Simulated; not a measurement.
# PtS9Bi6, r2SCAN: a self-consistent calculation at fixed positions

Program: an electronic-structure code (development build), plane waves with its own PAW datasets. The cell is a known structure type with other elements put in, at an estimated volume. It was generated, and needn't be a real material.

## Input

Lengths are in Å, energies in eV and positions fractional. Keys for the starting density, mixing and convergence are left out.

```yaml
crystal:
  lattice:
    - [0.0, 4.048073, 0.0]
    - [6.928818, -2.024036, 0.0]
    - [1.925189, 0.0, -14.623232]
  atoms:
    - { symbol: Pt, position: [0.5, 0.0, 0.5] }
    - { symbol: S, position: [0.0882, 0.1764, 0.7712] }
    - { symbol: S, position: [0.9118, 0.8236, 0.2288] }
    - { symbol: S, position: [0.2108, 0.4216, 0.1256] }
    - { symbol: S, position: [0.7892, 0.5784, 0.8744] }
    - { symbol: Bi, position: [0.4475, 0.895, 0.8124] }
    - { symbol: Bi, position: [0.5525, 0.105, 0.1876] }
    - { symbol: Bi, position: [0.1511, 0.3022, 0.932] }
    - { symbol: Bi, position: [0.8489, 0.6978, 0.068] }
    - { symbol: S, position: [0.1388, 0.2776, 0.5374] }
    - { symbol: S, position: [0.8612, 0.7224, 0.4626] }
    - { symbol: S, position: [0.5, 0.0, 0.0] }
    - { symbol: Bi, position: [0.2496, 0.4992, 0.3778] }
    - { symbol: Bi, position: [0.7504, 0.5008, 0.6222] }
    - { symbol: S, position: [0.3872, 0.7744, 0.6529] }
    - { symbol: S, position: [0.6128, 0.2256, 0.3471] }
kpoints:
  mp_grid: { grid: [5, 3, 2], shift: [0.5, 0.0, 0.0] }
magnetization:
  spin_polarized: false
scf:
  occupations: { method: fermi_dirac }
  lower_state_search: "off"
hamiltonian:
  pseudopotentials: { kind: paw }
  xc: r2scan
basis:
  ecutwfc: 500
```

## Result

- Free energy: -95159.2703 eV per cell, -5947.4544 eV per atom (its zero depends on the PAW datasets)
- Energy extrapolated to zero smearing: -95159.1725 eV per cell
- Valence electrons: 162
- k-points at the start of the run: 16
- Spin: not polarised

Electrons near each atom are the smooth valence density's integral over a sphere (radii in Å: Pt 1.40, S 1.32, Bi 1.40). The spheres may overlap, only waves up to 11 Å⁻¹ are summed, and the values aren't ionic charges.

| Atom | Electrons |
|---|---|
| Pt 1 | 16.67 |
| S 2 | 5.24 |
| S 3 | 5.24 |
| S 4 | 5.23 |
| S 5 | 5.23 |
| Bi 6 | 12.63 |
| Bi 7 | 12.63 |
| Bi 8 | 12.63 |
| Bi 9 | 12.63 |
| S 10 | 5.19 |
| S 11 | 5.19 |
| S 12 | 5.26 |
| Bi 13 | 12.61 |
| Bi 14 | 12.61 |
| S 15 | 5.29 |
| S 16 | 5.29 |

Long-wave Fourier components of the smooth valence density, as its integral over the cell times exp(-iG·r), in electrons:

| h k l | d, Å | Re | Im |
|---|---|---|---|
| 0 0 1 | 14.623 | -3.47 | 0.00 |
| 0 0 2 | 7.312 | 16.9 | 0.00 |
| 0 1 0 | 6.870 | 3.01 | 0.00 |
| 0 1 1 | 6.556 | -2.26 | 0.00 |
| 0 1 -1 | 5.927 | 6.93 | 0.00 |
| 0 1 2 | 5.368 | 4.11 | 0.00 |
| 0 0 3 | 4.874 | -17.5 | 0.00 |
| 0 1 -2 | 4.709 | -12.7 | 0.00 |
| 0 1 3 | 4.245 | -17.4 | 0.00 |
| 1 -1 0 | 3.883 | -16.7 | 0.00 |
| 1 0 0 | 3.883 | -16.7 | 0.00 |
| 1 0 1 | 3.788 | 16.0 | 0.00 |
| 1 -1 -1 | 3.788 | 16.0 | 0.00 |
| 0 1 -3 | 3.751 | -48.8 | 0.00 |

This state isn't known to be the ground state.
